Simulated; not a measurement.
# GdAuSb, a composed functional: a self-consistent calculation at fixed positions

Program: an electronic-structure code (development build), plane waves with its own PAW datasets. The cell is a known structure type with other elements put in, at an estimated volume. It was generated, and needn't be a real material.

## Input

Lengths are in Å, energies in eV and positions fractional. Keys for the starting density, mixing and convergence are left out.

```yaml
crystal:
  lattice:
    - [0.0, 3.408269, 3.408269]
    - [3.408269, 0.0, 3.408269]
    - [3.408269, 3.408269, 0.0]
  atoms:
    - { symbol: Gd, position: [0.0, 0.0, 0.0] }
    - { symbol: Au, position: [0.25, 0.25, 0.25] }
    - { symbol: Sb, position: [0.5, 0.5, 0.5] }
kpoints:
  mp_grid: { grid: [5, 5, 5], shift: [0.0, 0.0, 0.0] }
magnetization:
  spin_polarized: false
scf:
  occupations: { method: fermi_dirac }
  lower_state_search: "off"
hamiltonian:
  pseudopotentials: { kind: paw }
  xc: { exchange: rpbe, correlation: lda }
basis:
  ecutwfc: 420
```

## Result

- Free energy: -29220.0519 eV per cell, -9740.0173 eV per atom (its zero depends on the PAW datasets)
- Energy extrapolated to zero smearing: -29219.6092 eV per cell
- Valence electrons: 52
- k-points at the start of the run: 10
- Spin: not polarised

Electrons near each atom are the smooth valence density's integral over a sphere (radii in Å: Gd 1.40, Au 1.40, Sb 1.40). The spheres may overlap, only waves up to 11 Å⁻¹ are summed, and the values aren't ionic charges.

| Atom | Electrons |
|---|---|
| Gd 1 | 15.92 |
| Au 2 | 18.00 |
| Sb 3 | 13.19 |

Long-wave Fourier components of the smooth valence density, as the integral over the cell of the density times exp(-iG·r), in electrons:

| h k l | d, Å | Re | Im |
|---|---|---|---|
| 0 1 0 | 3.936 | 1.99 | -14.3 |
| 1 0 0 | 3.936 | 1.99 | -14.3 |
| 0 0 1 | 3.936 | 1.99 | -14.3 |
| 1 1 1 | 3.936 | 1.99 | 14.3 |
| 1 1 0 | 3.408 | 8.52 | 0.00 |
| 0 1 1 | 3.408 | 8.52 | 0.00 |
| 1 0 1 | 3.408 | 8.52 | 0.00 |
| 1 -1 0 | 2.410 | 25.0 | 0.00 |
| 0 1 -1 | 2.410 | 25.0 | 0.00 |
| 1 0 -1 | 2.410 | 25.0 | 0.00 |
| 1 2 1 | 2.410 | 25.0 | 0.00 |
| 2 1 1 | 2.410 | 25.0 | 0.00 |
| 1 1 2 | 2.410 | 25.0 | 0.00 |
| 1 2 0 | 2.055 | 0.96 | 7.30 |

A later search on this cell and these settings reached a state 115 meV per atom lower, so the state above isn't the ground state. Spin polarisation was switched off, and a magnetic state may lie much lower.
